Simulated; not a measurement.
# MnRu2Sb, r2SCAN: a self-consistent calculation at fixed positions

Program: an electronic-structure code (development build), plane waves with its own PAW datasets. The cell is a known structure type with other elements put in, then strained and with its atoms displaced. It was generated, and needn't be a real material.

## Input

Lengths are in Å, energies in eV and positions fractional. Keys for the starting density, mixing and convergence are left out.

```yaml
crystal:
  lattice:
    - [0.003689, 3.194776, 3.21397]
    - [3.212414, 0.005233, 3.212426]
    - [3.218635, 3.199453, -0.000989]
  atoms:
    - { symbol: Mn, position: [0.988972, 0.010754, 0.983899] }
    - { symbol: Ru, position: [0.253042, 0.257202, 0.25286] }
    - { symbol: Ru, position: [0.73508, 0.747519, 0.743065] }
    - { symbol: Sb, position: [0.501812, 0.481423, 0.518908] }
kpoints:
  mp_grid: { grid: [5, 5, 5], shift: [0.0, 0.0, 0.5] }
magnetization:
  spin_polarized: false
scf:
  occupations: { method: methfessel_paxton, width: 0.0348 }
  lower_state_search: "off"
hamiltonian:
  pseudopotentials: { kind: paw }
  xc: r2scan
basis:
  ecutwfc: 500
```

## Result

- Free energy: -22182.2195 eV per cell, -5545.5549 eV per atom (its zero depends on the PAW datasets)
- Energy extrapolated to zero smearing: -22182.2195 eV per cell
- Valence electrons: 62
- k-points at the start of the run: 63
- Spin: not polarised

Electrons near each atom are the smooth valence density's integral over a sphere (radii in Å: Mn 1.40, Ru 1.40, Sb 1.40). The spheres may overlap, only waves up to 11 Å⁻¹ are summed, and the values aren't ionic charges.

| Atom | Electrons |
|---|---|
| Mn 1 | 14.35 |
| Ru 2 | 15.07 |
| Ru 3 | 15.08 |
| Sb 4 | 13.22 |

Long-wave Fourier components of the smooth valence density, as the integral over the cell of the density times exp(-iG·r), in electrons:

| h k l | d, Å | Re | Im |
|---|---|---|---|
| 0 0 1 | 3.708 | 0.65 | 2.39 |
| 1 1 1 | 3.707 | 3.99 | 1.43 |
| 1 0 0 | 3.701 | 0.03 | 0.88 |
| 0 1 0 | 3.698 | 0.70 | -1.97 |
| 1 1 0 | 3.214 | -0.30 | 0.55 |
| 0 1 1 | 3.214 | -0.30 | 0.39 |
| 1 0 1 | 3.195 | -0.44 | -0.40 |
| 1 0 -1 | 2.273 | 29.2 | 0.79 |
| 1 2 1 | 2.272 | 29.0 | 1.27 |
| 1 1 2 | 2.269 | 28.7 | 1.50 |
| 2 1 1 | 2.266 | 28.7 | 2.28 |
| 0 1 -1 | 2.265 | 28.8 | -0.24 |
| 1 -1 0 | 2.262 | 28.9 | 1.02 |
| 0 1 2 | 1.939 | 2.63 | 1.66 |

This state isn't known to be the ground state. Spin polarisation was switched off, and a magnetic state may lie much lower.
